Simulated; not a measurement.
# Br4Se4, PBE with spin-orbit coupling: a self-consistent calculation at fixed positions

Program: an electronic-structure code (development build), plane waves with its own PAW datasets. The cell is a known structure type with other elements put in, then strained and with its atoms displaced. It was generated, and needn't be a real material.

## Input

Lengths are in Å, energies in eV and positions fractional. Keys for the starting density, mixing and convergence are left out.

```yaml
crystal:
  lattice:
    - [-0.090042, 3.68248, -0.047672]
    - [7.231405, -2.006845, 0.051978]
    - [-0.349904, 1.955121, -8.654936]
  atoms:
    - { symbol: Br, position: [0.610174, 0.145387, 0.82328] }
    - { symbol: Br, position: [0.321531, 0.842202, 0.179857] }
    - { symbol: Se, position: [0.000136, 0.723769, 0.82585] }
    - { symbol: Se, position: [0.12144, 0.311393, 0.163495] }
    - { symbol: Br, position: [0.079187, 0.773993, 0.521673] }
    - { symbol: Br, position: [0.913634, 0.252976, 0.442065] }
    - { symbol: Se, position: [0.358324, 0.419873, 0.803792] }
    - { symbol: Se, position: [0.724669, 0.592509, 0.197318] }
kpoints:
  mp_grid: { grid: [5, 3, 2], shift: [0.0, 0.5, 0.5] }
magnetization:
  noncollinear: true
  spin_orbit: true
scf:
  occupations: { method: fermi_dirac }
hamiltonian:
  pseudopotentials: { kind: paw_fr }
  xc: pbe
basis:
  ecutwfc: 420
```

## Result

- Free energy: -33010.0463 eV per cell, -4126.2558 eV per atom (its zero depends on the PAW datasets)
- Energy extrapolated to zero smearing: -33010.0296 eV per cell
- Valence electrons: 92
- k-points at the start of the run: 15
- Spin: spinor wavefunctions, with every site's spin moment under 0.01 μB

Electrons near each atom are the smooth valence density's integral over a sphere (radii in Å: Br 1.40, Se 1.40). The spheres may overlap, only waves up to 11 Å⁻¹ are summed, and the values aren't ionic charges.

| Atom | Electrons |
|---|---|
| Br 1 | 5.98 |
| Br 2 | 6.06 |
| Se 3 | 14.56 |
| Se 4 | 14.72 |
| Br 5 | 5.90 |
| Br 6 | 5.97 |
| Se 7 | 14.65 |
| Se 8 | 14.78 |

Long-wave Fourier components of the smooth valence density, as its integral over the cell times exp(-iG·r), in electrons:

| h k l | d, Å | Re | Im |
|---|---|---|---|
| 0 0 1 | 8.628 | 17.9 | -0.96 |
| 0 1 0 | 7.175 | -25.5 | 2.07 |
| 0 1 -1 | 5.623 | -5.15 | -2.74 |
| 0 1 1 | 5.416 | -14.2 | 2.03 |
| 0 0 2 | 4.314 | -31.2 | 1.15 |
| 0 1 -2 | 3.761 | 20.6 | -3.83 |
| 0 1 2 | 3.636 | 13.6 | 0.28 |
| 0 2 0 | 3.587 | -18.1 | 4.54 |
| 1 -1 1 | 3.552 | 16.6 | -3.11 |
| 1 -1 0 | 3.504 | 11.1 | -6.46 |
| 1 0 1 | 3.463 | 7.62 | -7.51 |
| 1 0 0 | 3.443 | 12.6 | -6.36 |
| 0 2 -1 | 3.358 | 2.94 | 0.88 |
| 0 2 1 | 3.268 | -3.98 | 1.02 |

This state isn't known to be the ground state.
